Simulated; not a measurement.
# NiF3Cs, PBE +U: a self-consistent calculation at fixed positions

Program: an electronic-structure code (development build), plane waves with its own PAW datasets. The cell is a known structure type with other elements put in, at an estimated volume. It was generated, and needn't be a real material.

## Input

Lengths are in Å, energies in eV and positions fractional. Keys for the starting density, mixing and convergence are left out.

```yaml
crystal:
  lattice:
    - [3.98833899, 0.0, 0.0]
    - [0.0, 3.98833899, 0.0]
    - [0.0, 0.0, 3.98833899]
  atoms:
    - { symbol: Ni, position: [0.0, 0.0, 0.0], spin: 2.0 }
    - { symbol: F, position: [0.5, 0.0, 0.0] }
    - { symbol: F, position: [0.0, 0.5, 0.0] }
    - { symbol: F, position: [0.0, 0.0, 0.5] }
    - { symbol: Cs, position: [0.5, 0.5, 0.5] }
kpoints:
  mp_grid: { grid: [5, 5, 5], shift: [0.5, 0.5, 0.5] }
magnetization:
  spin_polarized: true
scf:
  occupations: { method: fermi_dirac, width: 0.0719 }
hamiltonian:
  pseudopotentials: { kind: paw }
  xc: pbe
  hubbard:
    projectors: all-electron-ortho-atomic
    sites: [{ species: Ni, l: d, u_eff: 4.05 }]
basis:
  ecutwfc: 420
```

## Result

- Free energy: -13936.3754 eV per cell, -2787.2751 eV per atom (its zero depends on the PAW datasets)
- Energy extrapolated to zero smearing: -13936.3754 eV per cell
- Valence electrons: 48
- k-points at the start of the run: 10
- Spin: collinear
- Total spin moment of the cell: about 2.0 μB

Electrons near each atom are the smooth valence density's integral over a sphere (radii in Å: Ni 1.38, F 0.96, Cs 1.40). The spheres may overlap, only waves up to 11 Å⁻¹ are summed, and the values aren't ionic charges. The spin moments are the program's own, from other spheres that don't overlap.

| Atom | Electrons | Spin moment, μB |
|---|---|---|
| Ni 1 | 17.64 | 1.74 |
| F 2 | 6.77 | 0.06 |
| F 3 | 6.77 | 0.06 |
| F 4 | 6.77 | 0.06 |
| Cs 5 | 6.83 | 0.00 |

Eigenvalues of the Hubbard occupation matrices (spin up; spin down):

- Ni 1 3d: 1.00 1.00 1.00 1.00 1.00; 0.11 0.11 1.00 1.00 1.00

Long-wave Fourier components of the smooth valence density, as the integral over the cell of the density times exp(-iG·r), in electrons:

| h k l | d, Å | Re | Im |
|---|---|---|---|
| 0 0 1 | 3.988 | 16.3 | 0.00 |
| 0 1 0 | 3.988 | 16.3 | 0.00 |
| 1 0 0 | 3.988 | 16.3 | 0.00 |
| 0 1 1 | 2.820 | 10.3 | 0.00 |
| 0 1 -1 | 2.820 | 10.3 | 0.00 |
| 1 0 1 | 2.820 | 10.3 | 0.00 |
| 1 0 -1 | 2.820 | 10.3 | 0.00 |
| 1 1 0 | 2.820 | 10.3 | 0.00 |
| 1 -1 0 | 2.820 | 10.3 | 0.00 |
| 1 1 1 | 2.303 | -3.54 | 0.00 |
| 1 1 -1 | 2.303 | -3.54 | 0.00 |
| 1 -1 1 | 2.303 | -3.54 | 0.00 |
| 1 -1 -1 | 2.303 | -3.54 | 0.00 |
| 0 0 2 | 1.994 | 23.0 | 0.00 |

This state isn't known to be the ground state.
